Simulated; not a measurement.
# MgZnAg2, a composed functional: a self-consistent calculation at fixed positions

Program: an electronic-structure code (development build), plane waves with its own PAW datasets. The cell is disordered. It was generated, and needn't be a real material.

## Input

Lengths are in Å, energies in eV and positions fractional. Keys for the starting density, mixing and convergence are left out.

```yaml
crystal:
  lattice:
    - [3.783607, -0.284903, 0.705185]
    - [-0.494285, 4.799668, -0.071729]
    - [-1.37207, -0.18615, 3.967068]
  atoms:
    - { symbol: Mg, position: [0.984194, 0.102379, 0.049492] }
    - { symbol: Zn, position: [0.962256, 0.606633, 0.279179] }
    - { symbol: Ag, position: [0.401669, 0.647257, 0.829511] }
    - { symbol: Ag, position: [0.561195, 0.183701, 0.507684] }
kpoints:
  mp_grid: { grid: [5, 4, 4], shift: [0.5, 0.0, 0.0] }
magnetization:
  spin_polarized: false
scf:
  occupations: { method: gaussian, width: 0.0232 }
  lower_state_search: "off"
hamiltonian:
  pseudopotentials: { kind: paw }
  xc: { exchange: rpbe, correlation: none }
basis:
  ecutwfc: 420
```

## Result

- Free energy: -20259.1701 eV per cell, -5064.7925 eV per atom (its zero depends on the PAW datasets)
- Energy extrapolated to zero smearing: -20259.1698 eV per cell
- Valence electrons: 60
- k-points at the start of the run: 42
- Spin: not polarised

Electrons near each atom are the smooth valence density's integral over a sphere (radii in Å: Mg 1.40, Zn 1.40, Ag 1.40). The spheres may overlap, only waves up to 11 Å⁻¹ are summed, and the values aren't ionic charges.

| Atom | Electrons |
|---|---|
| Mg 1 | 9.03 |
| Zn 2 | 11.27 |
| Ag 3 | 18.09 |
| Ag 4 | 18.11 |

Long-wave Fourier components of the smooth valence density, as its integral over the cell times exp(-iG·r), in electrons:

| h k l | d, Å | Re | Im |
|---|---|---|---|
| 0 1 0 | 4.744 | -4.42 | -0.52 |
| 0 0 1 | 4.152 | -2.00 | 1.95 |
| 1 0 0 | 3.755 | -8.36 | 0.05 |
| 1 -1 0 | 3.246 | -9.26 | 2.08 |
| 0 1 -1 | 3.207 | 2.33 | 13.8 |
| 0 1 1 | 3.047 | -6.74 | 9.85 |
| 1 0 -1 | 3.022 | 3.61 | 11.9 |
| 1 1 0 | 2.713 | 9.32 | 7.95 |
| 1 -1 -1 | 2.684 | 28.4 | 15.8 |
| 1 0 1 | 2.597 | 18.3 | -24.9 |
| 1 -1 1 | 2.446 | -0.29 | 20.5 |
| 1 1 -1 | 2.431 | 7.24 | -29.3 |
| 0 2 0 | 2.372 | -6.30 | -30.5 |
| 1 -2 0 | 2.194 | 11.6 | -1.87 |

This state isn't known to be the ground state.
